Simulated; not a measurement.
# Au2Li4Sb2, r2SCAN: a self-consistent calculation at fixed positions

Program: an electronic-structure code (development build), plane waves with its own PAW datasets. The cell is strained, with displaced atoms. It was generated, and needn't be a real material.

## Input

Lengths are in Å, energies in eV and positions fractional. Keys for the starting density, mixing and convergence are left out.

```yaml
crystal:
  lattice:
    - [-6.379167, 3.464232, 3.28583]
    - [3.143987, -0.071748, 3.266385]
    - [3.049797, 3.162216, 0.022442]
  atoms:
    - { symbol: Au, position: [0.366612, 0.082977, 0.191192] }
    - { symbol: Au, position: [0.903833, 0.653539, 0.645443] }
    - { symbol: Li, position: [0.240581, 0.765666, 0.756408] }
    - { symbol: Li, position: [0.740852, 0.212773, 0.261052] }
    - { symbol: Sb, position: [0.985661, 0.007239, 0.997422] }
    - { symbol: Sb, position: [0.528581, 0.518777, 0.529305] }
    - { symbol: Li, position: [0.115915, 0.398939, 0.349336] }
    - { symbol: Li, position: [0.63844, 0.884211, 0.86285] }
kpoints:
  mp_grid: { grid: [3, 5, 5], shift: [0.5, 0.0, 0.5] }
magnetization:
  spin_polarized: false
scf:
  occupations: { method: fermi_dirac }
  lower_state_search: "off"
hamiltonian:
  pseudopotentials: { kind: paw }
  xc: r2scan
basis:
  ecutwfc: 500
```

## Result

- Free energy: -40149.7600 eV per cell, -5018.7200 eV per atom (its zero depends on the PAW datasets)
- Energy extrapolated to zero smearing: -40149.7542 eV per cell
- Valence electrons: 80
- k-points at the start of the run: 38
- Spin: not polarised

Electrons near each atom are the smooth valence density's integral over a sphere (radii in Å: Au 1.40, Li 1.40, Sb 1.40). The spheres may overlap, only waves up to 11 Å⁻¹ are summed, and the values aren't ionic charges.

| Atom | Electrons |
|---|---|
| Au 1 | 17.90 |
| Au 2 | 18.08 |
| Li 3 | 2.84 |
| Li 4 | 2.73 |
| Sb 5 | 13.34 |
| Sb 6 | 13.23 |
| Li 7 | 2.73 |
| Li 8 | 2.89 |

Long-wave Fourier components of the smooth valence density, as the integral over the cell of the density times exp(-iG·r), in electrons:

| h k l | d, Å | Re | Im |
|---|---|---|---|
| 1 0 0 | 7.612 | 3.08 | 0.82 |
| 0 1 0 | 3.931 | 4.89 | 5.64 |
| 0 0 1 | 3.833 | -3.24 | 0.04 |
| 2 0 0 | 3.806 | 19.5 | 20.5 |
| 1 -1 0 | 3.775 | 13.5 | -22.6 |
| 1 -1 -1 | 3.758 | 0.22 | 0.61 |
| 0 1 1 | 3.660 | 9.81 | -25.9 |
| 1 0 -1 | 3.627 | 22.4 | -21.2 |
| 1 1 0 | 3.265 | -5.15 | -0.96 |
| 1 0 1 | 3.251 | -5.32 | 5.55 |
| 2 -1 -1 | 3.139 | -5.74 | -0.51 |
| 2 -1 0 | 3.013 | -1.43 | 4.45 |
| 1 1 1 | 2.975 | -2.64 | 2.70 |
| 2 0 -1 | 2.905 | -5.20 | -3.56 |

This state isn't known to be the ground state.
